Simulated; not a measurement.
# RbTl4Ag3, a composed functional: a self-consistent calculation at fixed positions

Program: an electronic-structure code (development build), plane waves with its own PAW datasets. The cell is a known structure type with other elements put in, at an estimated volume. It was generated, and needn't be a real material.

## Input

Lengths are in Å, energies in eV and positions fractional. Keys for the starting density, mixing and convergence are left out.

```yaml
crystal:
  lattice:
    - [4.530428, 0.0, 0.0]
    - [-2.265214, 3.923469, 0.0]
    - [-2.265214, 1.307823, 12.467312]
  atoms:
    - { symbol: Rb, position: [0.5, 0.5, 0.5] }
    - { symbol: Tl, position: [0.08647, 0.91353, 0.25941] }
    - { symbol: Tl, position: [0.91353, 0.08647, 0.74059] }
    - { symbol: Tl, position: [0.30242, 0.69758, 0.90726] }
    - { symbol: Tl, position: [0.69758, 0.30242, 0.09274] }
    - { symbol: Ag, position: [0.231, 0.769, 0.693] }
    - { symbol: Ag, position: [0.769, 0.231, 0.307] }
    - { symbol: Ag, position: [0.0, 0.0, 0.0] }
kpoints:
  mp_grid: { grid: [3, 3, 1], shift: [0, 0, 0] }
magnetization:
  spin_polarized: false
scf:
  occupations: { method: fermi_dirac, width: 0.0653 }
hamiltonian:
  pseudopotentials: { kind: paw }
  xc:
    exchange: pbe
    correlation: pbe
    exx: { coeff: 0.484, omega: 0.255 }
basis:
  ecutwfc: 420
```

## Result

The hybrid ran on the mesh above. Its free energy and density were then corrected to a 5×5×2 mesh, by adding the change that a PBE run showed between the two meshes.

- Free energy: -71864.6854 eV per cell, -8983.0857 eV per atom (its zero depends on the PAW datasets)
- Valence electrons: 118
- k-points at the start of the run: 4
- Spin: not polarised

Electrons near each atom are the smooth valence density's integral over a sphere (radii in Å: Rb 1.40, Tl 1.40, Ag 1.40). The spheres may overlap, only waves up to 11 Å⁻¹ are summed, and the values aren't ionic charges.

| Atom | Electrons |
|---|---|
| Rb 1 | 7.48 |
| Tl 2 | 11.37 |
| Tl 3 | 11.37 |
| Tl 4 | 11.33 |
| Tl 5 | 11.33 |
| Ag 6 | 18.25 |
| Ag 7 | 18.25 |
| Ag 8 | 18.16 |

Long-wave Fourier components of the smooth valence density, as its integral over the cell times exp(-iG·r), in electrons:

| h k l | d, Å | Re | Im |
|---|---|---|---|
| 0 0 1 | 12.467 | 16.4 | 0.00 |
| 0 0 2 | 6.234 | -14.8 | 0.00 |
| 0 0 3 | 4.156 | 36.4 | 0.00 |
| 0 1 0 | 3.902 | 22.1 | 0.00 |
| 1 0 0 | 3.902 | 22.1 | 0.00 |
| 1 -1 -1 | 3.902 | 22.1 | 0.00 |
| 0 1 1 | 3.840 | -14.0 | 0.00 |
| 1 0 -1 | 3.840 | -14.0 | 0.00 |
| 1 -1 0 | 3.840 | -14.0 | 0.00 |
| 1 0 1 | 3.618 | 39.3 | 0.00 |
| 1 -1 -2 | 3.618 | 39.3 | 0.00 |
| 0 1 -1 | 3.618 | 39.3 | 0.00 |
| 1 0 -2 | 3.474 | -5.73 | 0.00 |
| 1 -1 1 | 3.474 | -5.73 | 0.00 |

This state isn't known to be the ground state.
